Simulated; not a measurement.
# Si2PbBiSc, a composed functional: a self-consistent calculation at fixed positions

Program: an electronic-structure code (development build), plane waves with its own PAW datasets. The cell is a crystal's, with a point defect. It was generated, and needn't be a real material.

## Input

Lengths are in Å, energies in eV and positions fractional. Keys for the starting density, mixing and convergence are left out.

```yaml
crystal:
  lattice:
    - [0.011635, 4.319878, 0.004384]
    - [4.364828, 0.011635, -0.026302]
    - [2.221609, 2.160193, -5.463012]
  atoms:
    - { symbol: Si, position: [0.359204, 0.365282, 0.240505] }
    - { symbol: Si, position: [0.632167, 0.55104, 0.8015] }
    - { symbol: Pb, position: [0.714941, 0.244176, 0.541539] }
    - { symbol: Bi, position: [0.226433, 0.726533, 0.509547] }
    - { symbol: Sc, position: [0.00434, 0.020752, 0.999012] }
kpoints:
  mp_grid: { grid: [5, 5, 4], shift: [0.0, 0.5, 0.5] }
magnetization:
  spin_polarized: false
scf:
  occupations: { method: gaussian, width: 0.0117 }
  lower_state_search: "off"
hamiltonian:
  pseudopotentials: { kind: paw }
  xc: { exchange: r2scan, correlation: pbe }
basis:
  ecutwfc: 500
```

## Result

- Free energy: -27742.0881 eV per cell, -5548.4176 eV per atom (its zero depends on the PAW datasets)
- Energy extrapolated to zero smearing: -27742.0880 eV per cell
- Valence electrons: 48
- k-points at the start of the run: 50
- Spin: not polarised

Electrons near each atom are the smooth valence density's integral over a sphere (radii in Å: Si 1.40, Pb 1.40, Bi 1.40, Sc 1.40). The spheres may overlap, only waves up to 11 Å⁻¹ are summed, and the values aren't ionic charges.

| Atom | Electrons |
|---|---|
| Si 1 | 3.53 |
| Si 2 | 3.72 |
| Pb 3 | 12.41 |
| Bi 4 | 13.16 |
| Sc 5 | 9.32 |

Long-wave Fourier components of the smooth valence density, as its integral over the cell times exp(-iG·r), in electrons:

| h k l | d, Å | Re | Im |
|---|---|---|---|
| 0 0 1 | 5.452 | -12.9 | 3.57 |
| 0 1 1 | 4.069 | 7.87 | -2.18 |
| 0 1 0 | 4.035 | 3.19 | -1.47 |
| 1 0 0 | 4.019 | 4.45 | -0.98 |
| 1 0 1 | 4.013 | 2.92 | 0.77 |
| 1 1 1 | 3.079 | -6.98 | -2.51 |
| 1 -1 0 | 3.062 | -7.17 | -1.25 |
| 0 1 2 | 2.810 | 3.43 | 0.45 |
| 1 0 -1 | 2.784 | 8.64 | 0.96 |
| 1 0 2 | 2.778 | 8.59 | -0.84 |
| 0 1 -1 | 2.776 | 5.79 | -1.08 |
| 0 0 2 | 2.726 | 17.2 | -3.71 |
| 1 1 2 | 2.689 | 19.2 | -1.30 |
| 1 -1 -1 | 2.681 | 18.4 | 3.83 |

This state isn't known to be the ground state.
